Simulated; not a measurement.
# Cl6Cs2Ag2, LDA: a self-consistent calculation at fixed positions

Program: an electronic-structure code (development build), plane waves with its own PAW datasets. The cell is strained, with displaced atoms. It was generated, and needn't be a real material.

## Input

Lengths are in Å, energies in eV and positions fractional. Keys for the starting density, mixing and convergence are left out.

```yaml
crystal:
  lattice:
    - [-0.106449, 7.144303, 0.00589]
    - [6.939085, -0.106449, 0.061479]
    - [3.370249, 3.514514, -5.248297]
  atoms:
    - { symbol: Cl, position: [0.22869, 0.230009, 0.981392] }
    - { symbol: Cl, position: [0.207844, 0.780708, 0.002295] }
    - { symbol: Cl, position: [0.780491, 0.790088, 0.999754] }
    - { symbol: Cl, position: [0.789647, 0.225405, 0.990598] }
    - { symbol: Cs, position: [0.739632, 0.243472, 0.503626] }
    - { symbol: Cs, position: [0.251474, 0.744212, 0.499013] }
    - { symbol: Ag, position: [0.504389, 0.508239, 0.008706] }
    - { symbol: Ag, position: [0.995256, 0.001941, 0.999265] }
    - { symbol: Cl, position: [0.288565, 0.291511, 0.424236] }
    - { symbol: Cl, position: [0.718303, 0.710659, 0.577865] }
kpoints:
  mp_grid: { grid: [3, 3, 4], shift: [0.5, 0.0, 0.0] }
magnetization:
  spin_polarized: false
scf:
  occupations: { method: cold, width: 0.0349 }
  lower_state_search: "off"
hamiltonian:
  pseudopotentials: { kind: paw }
  xc: lda
basis:
  ecutwfc: 420
```

## Result

- Free energy: -32200.5953 eV per cell, -3220.0595 eV per atom (its zero depends on the PAW datasets)
- Energy extrapolated to zero smearing: -32200.5953 eV per cell
- Valence electrons: 98
- k-points at the start of the run: 19
- Spin: not polarised

Electrons near each atom are the smooth valence density's integral over a sphere (radii in Å: Cl 1.28, Cs 1.40, Ag 1.40). The spheres may overlap, only waves up to 11 Å⁻¹ are summed, and the values aren't ionic charges.

| Atom | Electrons |
|---|---|
| Cl 1 | 6.29 |
| Cl 2 | 6.28 |
| Cl 3 | 6.39 |
| Cl 4 | 6.30 |
| Cs 5 | 6.67 |
| Cs 6 | 6.67 |
| Ag 7 | 18.24 |
| Ag 8 | 18.85 |
| Cl 9 | 6.30 |
| Cl 10 | 6.25 |

Long-wave Fourier components of the smooth valence density, as its integral over the cell times exp(-iG·r), in electrons:

| h k l | d, Å | Re | Im |
|---|---|---|---|
| 1 0 0 | 5.922 | 1.74 | 0.95 |
| 1 0 1 | 5.911 | 2.34 | 2.18 |
| 0 1 0 | 5.845 | 1.21 | 0.49 |
| 0 1 1 | 5.751 | 2.78 | 1.67 |
| 0 0 1 | 5.281 | 32.9 | 0.27 |
| 1 -1 0 | 5.053 | 32.5 | 1.13 |
| 1 1 1 | 4.902 | 32.1 | -2.39 |
| 1 -1 1 | 3.672 | 29.5 | 0.64 |
| 1 -1 -1 | 3.630 | 29.2 | 1.44 |
| 1 1 0 | 3.618 | 28.9 | 0.56 |
| 2 0 1 | 3.571 | 28.8 | -1.00 |
| 1 1 2 | 3.568 | 28.9 | -1.45 |
| 0 2 1 | 3.468 | 28.1 | -1.46 |
| 0 1 -1 | 3.162 | 6.89 | -0.43 |

This state isn't known to be the ground state.
